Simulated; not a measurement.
# H6La3V2, PBEsol with spin-orbit coupling: a self-consistent calculation at fixed positions

Program: an electronic-structure code (development build), plane waves with its own PAW datasets. The cell is a known structure type with other elements put in, then strained and with its atoms displaced. It was generated, and needn't be a real material.

## Input

Lengths are in Å, energies in eV and positions fractional. Keys for the starting density, mixing and convergence are left out.

```yaml
crystal:
  lattice:
    - [0.01728, 3.819134, 0.022232]
    - [3.855103, 0.01728, 0.009107]
    - [1.91262, 1.860664, -9.770818]
  atoms:
    - { symbol: H, position: [0.935841, 0.417507, 0.171557] }
    - { symbol: H, position: [0.443614, 0.923613, 0.17144] }
    - { symbol: H, position: [0.074255, 0.626047, 0.824419] }
    - { symbol: H, position: [0.586157, 0.069009, 0.825499] }
    - { symbol: La, position: [0.997752, 0.998095, 0.999584] }
    - { symbol: V, position: [0.415828, 0.405906, 0.203385] }
    - { symbol: V, position: [0.62727, 0.611963, 0.794606] }
    - { symbol: H, position: [0.302057, 0.303242, 0.387027] }
    - { symbol: H, position: [0.706891, 0.675772, 0.616125] }
    - { symbol: La, position: [0.828006, 0.823141, 0.354409] }
    - { symbol: La, position: [0.157382, 0.180967, 0.647753] }
kpoints:
  mp_grid: { grid: [5, 5, 2], shift: [0.0, 0.5, 0.5] }
magnetization:
  noncollinear: true
  spin_orbit: true
scf:
  occupations: { method: gaussian, width: 0.2149 }
hamiltonian:
  pseudopotentials: { kind: paw_fr }
  xc: pbesol
basis:
  ecutwfc: 420
```

## Result

- Free energy: -24365.9015 eV per cell, -2215.0820 eV per atom (its zero depends on the PAW datasets)
- Energy extrapolated to zero smearing: -24365.8024 eV per cell
- Valence electrons: 65
- k-points at the start of the run: 25
- Spin: spinor wavefunctions, with every site's spin moment under 0.01 μB

Electrons near each atom are the smooth valence density's integral over a sphere (radii in Å: H 0.66, La 1.40, V 1.40). The spheres may overlap, only waves up to 11 Å⁻¹ are summed, and the values aren't ionic charges.

| Atom | Electrons |
|---|---|
| H 1 | 0.66 |
| H 2 | 0.66 |
| H 3 | 0.68 |
| H 4 | 0.67 |
| La 5 | 8.30 |
| V 6 | 12.30 |
| V 7 | 12.37 |
| H 8 | 0.65 |
| H 9 | 0.66 |
| La 10 | 8.34 |
| La 11 | 8.36 |

Long-wave Fourier components of the smooth valence density, as its integral over the cell times exp(-iG·r), in electrons:

| h k l | d, Å | Re | Im |
|---|---|---|---|
| 0 0 1 | 9.786 | 5.30 | 0.19 |
| 0 0 2 | 4.893 | -16.7 | -0.20 |
| 0 1 0 | 3.786 | -5.42 | 1.07 |
| 0 1 1 | 3.779 | -5.50 | 0.98 |
| 1 0 0 | 3.756 | -4.25 | 2.56 |
| 1 0 1 | 3.740 | -6.55 | 2.46 |
| 0 1 -1 | 3.326 | 3.47 | -0.24 |
| 1 0 -1 | 3.313 | 3.25 | -1.44 |
| 0 1 2 | 3.312 | 2.58 | 0.10 |
| 1 0 2 | 3.279 | 2.73 | -1.03 |
| 0 0 3 | 3.262 | -1.99 | -0.52 |
| 0 1 -2 | 2.753 | 22.9 | -1.39 |
| 1 0 -2 | 2.750 | 22.1 | -2.09 |
| 0 1 3 | 2.740 | 22.4 | -0.92 |

A later search on this cell and these settings reached a lower state, so the state above isn't the ground state.
